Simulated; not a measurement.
# Ca2Si4O10, PBE: a self-consistent calculation at fixed positions

Program: an electronic-structure code (development build), plane waves with its own PAW datasets. The cell is strained, with displaced atoms. It was generated, and needn't be a real material.

## Input

Lengths are in Å, energies in eV and positions fractional. Keys for the starting density, mixing and convergence are left out.

```yaml
crystal:
  lattice:
    - [-6.521767, 0.092026, 0.082933]
    - [-1.221723, -4.343004, 3.041182]
    - [-1.339752, 4.327252, 2.967982]
  atoms:
    - { symbol: Ca, position: [0.741034, 0.82922, 0.660776] }
    - { symbol: Ca, position: [0.239555, 0.171333, 0.348408] }
    - { symbol: Si, position: [0.500408, 0.518069, 0.989833] }
    - { symbol: Si, position: [0.005741, 0.523712, 0.016903] }
    - { symbol: Si, position: [0.247656, 0.836524, 0.694751] }
    - { symbol: Si, position: [0.76103, 0.169298, 0.288615] }
    - { symbol: O, position: [0.23936, 0.411644, 0.052149] }
    - { symbol: O, position: [0.74953, 0.558268, 0.945686] }
    - { symbol: O, position: [0.099265, 0.098232, 0.761781] }
    - { symbol: O, position: [0.412796, 0.720381, 0.357516] }
    - { symbol: O, position: [0.905963, 0.867352, 0.228567] }
    - { symbol: O, position: [0.590246, 0.243604, 0.630551] }
    - { symbol: O, position: [0.590199, 0.210198, 0.110546] }
    - { symbol: O, position: [0.903081, 0.395806, 0.278795] }
    - { symbol: O, position: [0.402013, 0.800571, 0.913395] }
    - { symbol: O, position: [0.083506, 0.604245, 0.739994] }
kpoints:
  mp_grid: { grid: [3, 4, 4], shift: [0.5, 0.0, 0.5] }
magnetization:
  spin_polarized: false
scf:
  occupations: { method: fermi_dirac }
  lower_state_search: "off"
hamiltonian:
  pseudopotentials: { kind: paw }
  xc: pbe
basis:
  ecutwfc: 420
```

## Result

- Free energy: -11868.7776 eV per cell, -741.7986 eV per atom (its zero depends on the PAW datasets)
- Energy extrapolated to zero smearing: -11868.7776 eV per cell
- Valence electrons: 96
- k-points at the start of the run: 24
- Spin: not polarised

Electrons near each atom are the smooth valence density's integral over a sphere (radii in Å: Ca 1.40, Si 1.40, O 0.95). The spheres may overlap, only waves up to 11 Å⁻¹ are summed, and the values aren't ionic charges.

| Atom | Electrons |
|---|---|
| Ca 1 | 8.59 |
| Ca 2 | 8.57 |
| Si 3 | 5.74 |
| Si 4 | 6.87 |
| Si 5 | 6.89 |
| Si 6 | 6.41 |
| O 7 | 5.94 |
| O 8 | 5.94 |
| O 9 | 6.01 |
| O 10 | 5.84 |
| O 11 | 5.96 |
| O 12 | 5.78 |
| O 13 | 5.84 |
| O 14 | 5.90 |
| O 15 | 5.89 |
| O 16 | 5.90 |

Long-wave Fourier components of the smooth valence density, as its integral over the cell times exp(-iG·r), in electrons:

| h k l | d, Å | Re | Im |
|---|---|---|---|
| 1 0 0 | 5.965 | 0.46 | 0.06 |
| 0 1 0 | 4.960 | -3.03 | 0.22 |
| 0 0 1 | 4.880 | 6.57 | -0.62 |
| 1 0 1 | 4.653 | -2.16 | -0.47 |
| 1 1 0 | 4.596 | -6.02 | -0.72 |
| 0 1 -1 | 4.333 | 0.17 | -0.53 |
| 1 -1 1 | 3.561 | -0.59 | -1.03 |
| 1 1 -1 | 3.453 | 1.46 | 0.48 |
| 1 -1 0 | 3.330 | 0.85 | -1.11 |
| 1 0 -1 | 3.261 | 0.23 | -0.51 |
| 1 1 1 | 3.248 | -0.93 | -0.55 |
| 2 0 1 | 3.063 | 18.1 | -0.03 |
| 2 1 0 | 3.012 | -16.9 | 0.01 |
| 0 1 1 | 2.988 | -17.4 | 2.32 |

This state isn't known to be the ground state.
